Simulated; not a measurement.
# Bi4Pt6S4, r2SCAN: a self-consistent calculation at fixed positions

Program: an electronic-structure code (development build), plane waves with its own PAW datasets. The cell matches entry 7128637 of the Crystallography Open Database, at 1.043 times its volume per atom.

## Input

Lengths are in Å, energies in eV and positions fractional. Keys for the starting density, mixing and convergence are left out.

```yaml
crystal:
  lattice:
    - [-4.264635, 4.264635, 4.264635]
    - [4.264635, -4.264635, 4.264635]
    - [4.264635, 4.264635, -4.264635]
  atoms:
    - { symbol: Bi, position: [0.5, 0.0, 0.4864] }
    - { symbol: Bi, position: [0.0136, 0.0136, 0.0136] }
    - { symbol: Bi, position: [0.0, 0.4864, 0.5] }
    - { symbol: Bi, position: [0.4864, 0.5, 0.0] }
    - { symbol: Pt, position: [0.25, 0.5367, 0.2867] }
    - { symbol: Pt, position: [0.75, 0.9633, 0.2133] }
    - { symbol: Pt, position: [0.2867, 0.25, 0.5367] }
    - { symbol: Pt, position: [0.2133, 0.75, 0.9633] }
    - { symbol: Pt, position: [0.5367, 0.2867, 0.25] }
    - { symbol: Pt, position: [0.9633, 0.2133, 0.75] }
    - { symbol: S, position: [0.9484, 0.5, 0.0] }
    - { symbol: S, position: [0.0, 0.9484, 0.5] }
    - { symbol: S, position: [0.5516, 0.5516, 0.5516] }
    - { symbol: S, position: [0.5, 0.0, 0.9484] }
kpoints:
  mp_grid: { grid: [3, 3, 3], shift: [0.0, 0.0, 0.0] }
magnetization:
  spin_polarized: false
scf:
  occupations: { method: fermi_dirac }
  lower_state_search: "off"
hamiltonian:
  pseudopotentials: { kind: paw }
  xc: r2scan
basis:
  ecutwfc: 500
```

## Result

- Free energy: -128493.4245 eV per cell, -9178.1018 eV per atom (its zero depends on the PAW datasets)
- Energy extrapolated to zero smearing: -128493.3684 eV per cell
- Valence electrons: 192
- k-points at the start of the run: 4
- Spin: not polarised

Electrons near each atom are the smooth valence density's integral over a sphere (radii in Å: Bi 1.40, Pt 1.40, S 1.32). The spheres may overlap, only waves up to 11 Å⁻¹ are summed, and the values aren't ionic charges.

| Atom | Electrons |
|---|---|
| Bi 1 | 12.73 |
| Bi 2 | 12.73 |
| Bi 3 | 12.73 |
| Bi 4 | 12.73 |
| Pt 5 | 17.08 |
| Pt 6 | 17.08 |
| Pt 7 | 17.08 |
| Pt 8 | 17.08 |
| Pt 9 | 17.08 |
| Pt 10 | 17.08 |
| S 11 | 5.48 |
| S 12 | 5.48 |
| S 13 | 5.48 |
| S 14 | 5.48 |

Long-wave Fourier components of the smooth valence density, as its integral over the cell times exp(-iG·r), in electrons:

| h k l | d, Å | Re | Im |
|---|---|---|---|
| 0 0 1 | 6.031 | 0.00 | -22.4 |
| 0 1 0 | 6.031 | 0.00 | -22.4 |
| 0 1 -1 | 6.031 | 0.00 | 22.4 |
| 1 0 0 | 6.031 | 0.00 | -22.4 |
| 1 0 -1 | 6.031 | 0.00 | -22.4 |
| 1 -1 0 | 6.031 | 0.00 | 22.4 |
| 1 1 -1 | 4.265 | 2.11 | 0.00 |
| 1 -1 1 | 4.265 | 2.11 | 0.00 |
| 1 -1 -1 | 4.265 | 2.11 | 0.00 |
| 0 2 -1 | 3.482 | -10.2 | 26.1 |
| 1 1 0 | 3.482 | 10.2 | 26.1 |
| 1 1 -2 | 3.482 | -10.2 | -26.1 |
| 2 0 -1 | 3.482 | 10.2 | -26.1 |
| 0 1 1 | 3.482 | 10.2 | 26.1 |

This state isn't known to be the ground state.
